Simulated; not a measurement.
# C4O8, PBEsol: a self-consistent calculation at fixed positions

Program: an electronic-structure code (development build), plane waves with its own PAW datasets. The cell is strained, with displaced atoms. It was generated, and needn't be a real material.

## Input

Lengths are in Å, energies in eV and positions fractional. Keys for the starting density, mixing and convergence are left out.

```yaml
crystal:
  lattice:
    - [5.62822125, -0.01197934, -0.04879826]
    - [-0.01197934, 5.67085802, -0.00375665]
    - [-0.04879826, -0.00375665, 5.64764656]
  atoms:
    - { symbol: C, position: [0.01589161, 0.98494792, 0.00587972] }
    - { symbol: C, position: [0.48339498, 0.00090328, 0.49150018] }
    - { symbol: C, position: [0.50190239, 0.49681046, 0.00240931] }
    - { symbol: C, position: [0.98351522, 0.49530805, 0.50694722] }
    - { symbol: O, position: [0.09844493, 0.11189027, 0.11229585] }
    - { symbol: O, position: [0.404566, 0.88872117, 0.59157455] }
    - { symbol: O, position: [0.60861455, 0.38613419, 0.8849276] }
    - { symbol: O, position: [0.89655833, 0.61184234, 0.39868259] }
    - { symbol: O, position: [0.88966584, 0.88079536, 0.87900169] }
    - { symbol: O, position: [0.607826, 0.10524216, 0.39787217] }
    - { symbol: O, position: [0.42063262, 0.60894143, 0.10777638] }
    - { symbol: O, position: [0.10958857, 0.38620387, 0.61481378] }
kpoints:
  mp_grid: { grid: [3, 3, 3], shift: [0.5, 0.0, 0.5] }
magnetization:
  spin_polarized: false
scf:
  occupations: { method: fermi_dirac, width: 0.054 }
  lower_state_search: "off"
hamiltonian:
  pseudopotentials: { kind: paw }
  xc: pbesol
basis:
  ecutwfc: 420
```

## Result

- Free energy: -5458.9175 eV per cell, -454.9098 eV per atom (its zero depends on the PAW datasets)
- Energy extrapolated to zero smearing: -5458.9175 eV per cell
- Valence electrons: 64
- k-points at the start of the run: 14
- Spin: not polarised

Electrons near each atom are the smooth valence density's integral over a sphere (radii in Å: C 1.06, O 0.95). The spheres may overlap, only waves up to 11 Å⁻¹ are summed, and the values aren't ionic charges.

| Atom | Electrons |
|---|---|
| C 1 | 6.75 |
| C 2 | 7.81 |
| C 3 | 7.41 |
| C 4 | 7.11 |
| O 5 | 6.27 |
| O 6 | 6.48 |
| O 7 | 6.16 |
| O 8 | 6.32 |
| O 9 | 6.02 |
| O 10 | 6.26 |
| O 11 | 6.40 |
| O 12 | 6.12 |

Long-wave Fourier components of the smooth valence density, as its integral over the cell times exp(-iG·r), in electrons:

| h k l | d, Å | Re | Im |
|---|---|---|---|
| 0 1 0 | 5.671 | 0.00 | 0.23 |
| 0 0 1 | 5.647 | -1.04 | 0.38 |
| 1 0 0 | 5.628 | -0.66 | 1.18 |
| 1 0 -1 | 4.021 | 0.40 | -0.46 |
| 0 1 -1 | 4.004 | -1.08 | 0.81 |
| 1 -1 0 | 4.003 | 0.75 | -0.56 |
| 0 1 1 | 3.999 | -0.63 | -0.95 |
| 1 1 0 | 3.986 | -0.66 | -0.95 |
| 1 0 1 | 3.952 | -0.33 | 1.00 |
| 1 -1 -1 | 3.283 | 26.6 | -0.24 |
| 1 1 -1 | 3.277 | 27.8 | 0.40 |
| 1 -1 1 | 3.248 | 26.9 | -0.46 |
| 1 1 1 | 3.236 | 24.9 | -0.63 |
| 0 2 0 | 2.835 | 13.3 | 0.65 |

This state isn't known to be the ground state.
